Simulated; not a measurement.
# Fe2K2S4, r2SCAN: a self-consistent calculation at fixed positions

Program: an electronic-structure code (development build), plane waves with its own PAW datasets. The cell is strained, with displaced atoms. It was generated, and needn't be a real material.

## Input

Lengths are in Å, energies in eV and positions fractional. Keys for the starting density, mixing and convergence are left out.

```yaml
crystal:
  lattice:
    - [3.463715, 5.622398, 0.049626]
    - [3.538332, -5.669216, 0.030651]
    - [2.066805, -0.02258, -4.945919]
  atoms:
    - { symbol: Fe, position: [0.993895, 0.992507, 0.754888] }
    - { symbol: Fe, position: [0.996521, 0.994504, 0.256226] }
    - { symbol: K, position: [0.348793, 0.648942, 0.745721] }
    - { symbol: K, position: [0.654486, 0.353448, 0.249549] }
    - { symbol: S, position: [0.315729, 0.086213, 0.874212] }
    - { symbol: S, position: [0.911263, 0.686165, 0.629341] }
    - { symbol: S, position: [0.682168, 0.919127, 0.125852] }
    - { symbol: S, position: [0.08882, 0.318177, 0.379831] }
kpoints:
  mp_grid: { grid: [3, 3, 4], shift: [0.5, 0.0, 0.5] }
magnetization:
  spin_polarized: false
scf:
  occupations: { method: fermi_dirac, width: 0.0767 }
  lower_state_search: "off"
hamiltonian:
  pseudopotentials: { kind: paw }
  xc: r2scan
basis:
  ecutwfc: 500
```

## Result

- Free energy: -15684.6066 eV per cell, -1960.5758 eV per atom (its zero depends on the PAW datasets)
- Energy extrapolated to zero smearing: -15684.5139 eV per cell
- Valence electrons: 74
- k-points at the start of the run: 18
- Spin: not polarised

Electrons near each atom are the smooth valence density's integral over a sphere (radii in Å: Fe 1.40, K 1.40, S 1.32). The spheres may overlap, only waves up to 11 Å⁻¹ are summed, and the values aren't ionic charges.

| Atom | Electrons |
|---|---|
| Fe 1 | 15.92 |
| Fe 2 | 15.84 |
| K 3 | 7.82 |
| K 4 | 7.83 |
| S 5 | 5.30 |
| S 6 | 5.35 |
| S 7 | 5.31 |
| S 8 | 5.28 |

Long-wave Fourier components of the smooth valence density, as its integral over the cell times exp(-iG·r), in electrons:

| h k l | d, Å | Re | Im |
|---|---|---|---|
| 0 1 0 | 5.654 | 24.3 | 1.13 |
| 1 -1 0 | 5.645 | 26.5 | -0.23 |
| 1 0 0 | 5.601 | 24.4 | 0.91 |
| 0 0 1 | 4.969 | -0.33 | 0.17 |
| 0 1 1 | 4.545 | -5.69 | -0.06 |
| 1 0 1 | 4.506 | 5.43 | 0.30 |
| 1 -1 -1 | 3.737 | 1.07 | -0.56 |
| 1 -1 1 | 3.723 | -1.58 | -0.09 |
| 1 1 1 | 3.353 | -0.72 | -0.05 |
| 1 -2 0 | 3.272 | 31.7 | -1.22 |
| 1 1 0 | 3.246 | 24.8 | 1.61 |
| 0 1 -1 | 3.242 | 15.8 | -0.13 |
| 2 -1 0 | 3.241 | 32.0 | 0.19 |
| 1 0 -1 | 3.236 | -15.6 | 0.14 |

This state isn't known to be the ground state.
